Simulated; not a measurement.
# KHGa2, PBE: a self-consistent calculation at fixed positions

Program: an electronic-structure code (development build), plane waves with its own PAW datasets. The cell is a known structure type with other elements put in, then strained and with its atoms displaced. It was generated, and needn't be a real material.

## Input

Lengths are in Å, energies in eV and positions fractional. Keys for the starting density, mixing and convergence are left out.

```yaml
crystal:
  lattice:
    - [4.41482, 0.003705, 0.002642]
    - [-2.204202, 3.824787, -0.002616]
    - [0.003237, -0.001832, 5.413501]
  atoms:
    - { symbol: K, position: [0.994362, 0.986477, 0.012766] }
    - { symbol: H, position: [0.694849, 0.327374, 0.874761] }
    - { symbol: Ga, position: [0.33024, 0.664065, 0.449829] }
    - { symbol: Ga, position: [0.648212, 0.322765, 0.538621] }
kpoints:
  mp_grid: { grid: [5, 5, 4], shift: [0.0, 0.0, 0.0] }
magnetization:
  spin_polarized: false
scf:
  occupations: { method: fermi_dirac }
  lower_state_search: "off"
hamiltonian:
  pseudopotentials: { kind: paw }
  xc: pbe
basis:
  ecutwfc: 420
```

## Result

- Free energy: -9119.6391 eV per cell, -2279.9098 eV per atom (its zero depends on the PAW datasets)
- Energy extrapolated to zero smearing: -9119.5975 eV per cell
- Valence electrons: 36
- k-points at the start of the run: 51
- Spin: not polarised

Electrons near each atom are the smooth valence density's integral over a sphere (radii in Å: K 1.40, H 0.66, Ga 1.40). The spheres may overlap, only waves up to 11 Å⁻¹ are summed, and the values aren't ionic charges.

| Atom | Electrons |
|---|---|
| K 1 | 7.84 |
| H 2 | 0.62 |
| Ga 3 | 11.92 |
| Ga 4 | 12.02 |

Long-wave Fourier components of the smooth valence density, as its integral over the cell times exp(-iG·r), in electrons:

| h k l | d, Å | Re | Im |
|---|---|---|---|
| 0 0 1 | 5.413 | -14.2 | -0.74 |
| 1 0 0 | 3.827 | -5.20 | 0.32 |
| 0 1 0 | 3.827 | -4.07 | -0.69 |
| 1 -1 0 | 3.821 | -4.27 | -1.24 |
| 1 0 1 | 3.126 | 9.89 | 0.63 |
| 0 1 -1 | 3.126 | 8.49 | 0.65 |
| 1 -1 1 | 3.124 | 18.2 | -0.60 |
| 1 0 -1 | 3.124 | 19.4 | 1.74 |
| 0 1 1 | 3.124 | 18.4 | 0.32 |
| 1 -1 -1 | 3.120 | 8.54 | 0.06 |
| 0 0 2 | 2.707 | 19.1 | 1.14 |
| 1 0 2 | 2.211 | 2.76 | -0.73 |
| 0 1 -2 | 2.211 | 3.83 | 1.15 |
| 1 1 0 | 2.210 | 18.7 | 1.97 |

This state isn't known to be the ground state.
